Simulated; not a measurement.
# Ag2Ni2S4, r2SCAN: a self-consistent calculation at fixed positions

Program: an electronic-structure code (development build), plane waves with its own PAW datasets. The cell is a known structure type with other elements put in, then strained and with its atoms displaced. It was generated, and needn't be a real material.

## Input

Lengths are in Å, energies in eV and positions fractional. Keys for the starting density, mixing and convergence are left out.

```yaml
crystal:
  lattice:
    - [-0.003736, 5.280313, -0.035706]
    - [5.223949, -0.003736, -0.041931]
    - [2.651936, 2.673908, -5.28305]
  atoms:
    - { symbol: Ag, position: [0.010185, 0.987377, 0.007739] }
    - { symbol: Ag, position: [0.742396, 0.263798, 0.484186] }
    - { symbol: Ni, position: [0.512636, 0.478683, 0.008622] }
    - { symbol: Ni, position: [0.277211, 0.777154, 0.477436] }
    - { symbol: S, position: [0.38606, 0.414404, 0.723854] }
    - { symbol: S, position: [0.617867, 0.126168, 0.229771] }
    - { symbol: S, position: [0.883336, 0.844126, 0.750592] }
    - { symbol: S, position: [0.145687, 0.626318, 0.256063] }
kpoints:
  mp_grid: { grid: [4, 4, 4], shift: [0.0, 0.0, 0.0] }
magnetization:
  spin_polarized: false
scf:
  occupations: { method: fermi_dirac }
  lower_state_search: "off"
hamiltonian:
  pseudopotentials: { kind: paw }
  xc: r2scan
basis:
  ecutwfc: 500
```

## Result

- Free energy: -30522.3544 eV per cell, -3815.2943 eV per atom (its zero depends on the PAW datasets)
- Energy extrapolated to zero smearing: -30522.2431 eV per cell
- Valence electrons: 98
- k-points at the start of the run: 36
- Spin: not polarised

Electrons near each atom are the smooth valence density's integral over a sphere (radii in Å: Ag 1.40, Ni 1.38, S 1.32). The spheres may overlap, only waves up to 11 Å⁻¹ are summed, and the values aren't ionic charges.

| Atom | Electrons |
|---|---|
| Ag 1 | 18.44 |
| Ag 2 | 18.39 |
| Ni 3 | 17.91 |
| Ni 4 | 18.09 |
| S 5 | 5.53 |
| S 6 | 5.80 |
| S 7 | 5.44 |
| S 8 | 5.57 |

Long-wave Fourier components of the smooth valence density, as its integral over the cell times exp(-iG·r), in electrons:

| h k l | d, Å | Re | Im |
|---|---|---|---|
| 0 0 1 | 5.243 | -0.13 | -5.58 |
| 1 0 1 | 4.742 | 2.24 | 1.99 |
| 0 1 1 | 4.706 | -0.86 | -2.12 |
| 1 0 0 | 4.690 | -4.03 | 0.00 |
| 0 1 0 | 4.646 | 0.08 | 0.37 |
| 1 -1 0 | 3.716 | -0.47 | -7.10 |
| 1 1 1 | 3.710 | 0.28 | 1.60 |
| 1 1 2 | 3.059 | 53.2 | -11.1 |
| 1 -1 -1 | 3.035 | 51.3 | -15.3 |
| 1 -1 1 | 3.029 | 51.1 | 9.02 |
| 1 1 0 | 2.999 | 52.2 | 6.05 |
| 1 0 2 | 2.933 | -2.22 | 0.67 |
| 0 1 2 | 2.927 | -1.46 | -0.36 |
| 1 0 -1 | 2.897 | 2.83 | 0.79 |

This state isn't known to be the ground state.
